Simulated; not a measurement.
# Na2Be2Sb2, PBE: a self-consistent calculation at fixed positions

Program: an electronic-structure code (development build), plane waves with its own PAW datasets. The cell is a known structure type with other elements put in, at an estimated volume. It was generated, and needn't be a real material.

## Input

Lengths are in Å, energies in eV and positions fractional. Keys for the starting density, mixing and convergence are left out.

```yaml
crystal:
  lattice:
    - [4.003342, 0.0, 0.0]
    - [-2.001671, 3.466999, 0.0]
    - [0.0, 0.0, 9.377462]
  atoms:
    - { symbol: Na, position: [0.0, 0.0, 0.0] }
    - { symbol: Na, position: [0.0, 0.0, 0.5] }
    - { symbol: Be, position: [0.3333, 0.6667, 0.75] }
    - { symbol: Be, position: [0.6666, 0.3333, 0.25] }
    - { symbol: Sb, position: [0.3333, 0.6667, 0.25] }
    - { symbol: Sb, position: [0.6666, 0.3333, 0.75] }
kpoints:
  mp_grid: { grid: [5, 5, 2], shift: [0.0, 0.0, 0.5] }
magnetization:
  spin_polarized: false
scf:
  occupations: { method: fermi_dirac }
  lower_state_search: "off"
hamiltonian:
  pseudopotentials: { kind: paw }
  xc: pbe
basis:
  ecutwfc: 420
```

## Result

- Free energy: -16128.1747 eV per cell, -2688.0291 eV per atom (its zero depends on the PAW datasets)
- Energy extrapolated to zero smearing: -16128.1722 eV per cell
- Valence electrons: 52
- k-points at the start of the run: 9
- Spin: not polarised

Electrons near each atom are the smooth valence density's integral over a sphere (radii in Å: Na 1.40, Be 1.31, Sb 1.40). The spheres may overlap, only waves up to 11 Å⁻¹ are summed, and the values aren't ionic charges.

| Atom | Electrons |
|---|---|
| Na 1 | 8.24 |
| Na 2 | 8.24 |
| Be 3 | 2.07 |
| Be 4 | 2.07 |
| Sb 5 | 13.41 |
| Sb 6 | 13.41 |

Long-wave Fourier components of the smooth valence density, as its integral over the cell times exp(-iG·r), in electrons:

| h k l | d, Å | Re | Im |
|---|---|---|---|
| 0 0 2 | 4.689 | -10.9 | 0.00 |
| 0 1 0 | 3.467 | 3.24 | 0.00 |
| 1 0 0 | 3.467 | 3.24 | 0.00 |
| 1 -1 0 | 3.467 | 3.24 | 0.00 |
| 0 1 1 | 3.252 | 15.3 | 0.00 |
| 0 1 -1 | 3.252 | -15.3 | 0.00 |
| 1 0 1 | 3.252 | -15.3 | 0.00 |
| 1 0 -1 | 3.252 | 15.3 | 0.00 |
| 1 -1 1 | 3.252 | 15.3 | 0.00 |
| 1 -1 -1 | 3.252 | -15.3 | 0.00 |
| 0 1 2 | 2.788 | 21.7 | 0.00 |
| 0 1 -2 | 2.788 | 21.7 | 0.00 |
| 1 0 2 | 2.788 | 21.7 | 0.00 |
| 1 0 -2 | 2.788 | 21.7 | 0.00 |

This state isn't known to be the ground state.
